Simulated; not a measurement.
# V2Ti4O8, PBE +U: a self-consistent calculation at fixed positions

Program: an electronic-structure code (development build), plane waves with its own PAW datasets. The cell is a known structure type with other elements put in, at an estimated volume. It was generated, and needn't be a real material.

## Input

Lengths are in Å, energies in eV and positions fractional. Keys for the starting density, mixing and convergence are left out.

```yaml
crystal:
  lattice:
    - [0.0, 4.18594363, 4.18594363]
    - [4.18594363, 0.0, 4.18594363]
    - [4.18594363, 4.18594363, 0.0]
  atoms:
    - { symbol: V, position: [0.125, 0.125, 0.125], spin: 2.0 }
    - { symbol: V, position: [0.875, 0.875, 0.875], spin: -2.0 }
    - { symbol: Ti, position: [0.5, 0.5, 0.5], spin: 1.0 }
    - { symbol: Ti, position: [0.0, 0.5, 0.5], spin: -1.0 }
    - { symbol: Ti, position: [0.5, 0.5, 0.0], spin: 1.0 }
    - { symbol: Ti, position: [0.5, 0.0, 0.5], spin: -1.0 }
    - { symbol: O, position: [0.2615, 0.2615, 0.2615] }
    - { symbol: O, position: [0.2845, 0.7385, 0.7385] }
    - { symbol: O, position: [0.2615, 0.2615, 0.7155] }
    - { symbol: O, position: [0.7385, 0.2845, 0.7385] }
    - { symbol: O, position: [0.7155, 0.2615, 0.2615] }
    - { symbol: O, position: [0.7385, 0.7385, 0.7385] }
    - { symbol: O, position: [0.2615, 0.7155, 0.2615] }
    - { symbol: O, position: [0.7385, 0.7385, 0.2845] }
kpoints:
  mp_grid: { grid: [4, 4, 4], shift: [0.0, 0.0, 0.0] }
magnetization:
  spin_polarized: true
scf:
  occupations: { method: fermi_dirac }
hamiltonian:
  pseudopotentials: { kind: paw }
  xc: pbe
  hubbard:
    projectors: all-electron-ortho-atomic
    sites:
      - { species: Ti, l: d, u_eff: 6.28 }
      - { species: V, l: d, u_eff: 6.4 }
basis:
  ecutwfc: 420
```

## Result

- Free energy: -20353.6295 eV per cell, -1453.8307 eV per atom (its zero depends on the PAW datasets)
- Energy extrapolated to zero smearing: -20353.6295 eV per cell
- Valence electrons: 122
- k-points at the start of the run: 36 (the crystal's symmetry wasn't imposed)
- Spin: collinear
- Total spin moment of the cell: about 0.0 μB

Electrons near each atom are the smooth valence density's integral over a sphere (radii in Å: V 1.40, Ti 1.40, O 0.95). The spheres may overlap, only waves up to 11 Å⁻¹ are summed, and the values aren't ionic charges. The spin moments are the program's own, from other spheres that don't overlap.

| Atom | Electrons | Spin moment, μB |
|---|---|---|
| V 1 | 12.59 | 2.11 |
| V 2 | 12.59 | -2.11 |
| Ti 3 | 11.85 | 0.69 |
| Ti 4 | 11.84 | -0.70 |
| Ti 5 | 11.85 | 0.70 |
| Ti 6 | 11.85 | -0.70 |
| O 7 | 5.91 | -0.02 |
| O 8 | 5.91 | -0.01 |
| O 9 | 5.91 | 0.01 |
| O 10 | 5.91 | 0.02 |
| O 11 | 5.91 | -0.01 |
| O 12 | 5.91 | -0.02 |
| O 13 | 5.90 | 0.02 |
| O 14 | 5.91 | 0.01 |

Long-wave Fourier components of the smooth valence density, as its integral over the cell times exp(-iG·r), in electrons:

| h k l | d, Å | Re | Im |
|---|---|---|---|
| 0 0 1 | 4.833 | -8.67 | 0.00 |
| 0 1 0 | 4.833 | -8.75 | 0.04 |
| 1 0 0 | 4.833 | -8.62 | 0.00 |
| 1 1 1 | 4.833 | 8.74 | -0.04 |
| 0 1 1 | 4.186 | -0.02 | 0.00 |
| 1 0 1 | 4.186 | 0.12 | 0.00 |
| 0 1 -1 | 2.960 | 17.2 | 0.06 |
| 1 0 -1 | 2.960 | 17.5 | -0.01 |
| 1 1 2 | 2.960 | -17.4 | -0.06 |
| 1 2 1 | 2.960 | -17.3 | -0.12 |
| 1 -1 0 | 2.960 | 17.4 | -0.06 |
| 2 1 1 | 2.960 | -17.2 | -0.06 |
| 0 1 2 | 2.524 | -21.7 | -0.01 |
| 0 2 1 | 2.524 | -21.8 | -0.08 |

This state isn't known to be the ground state.
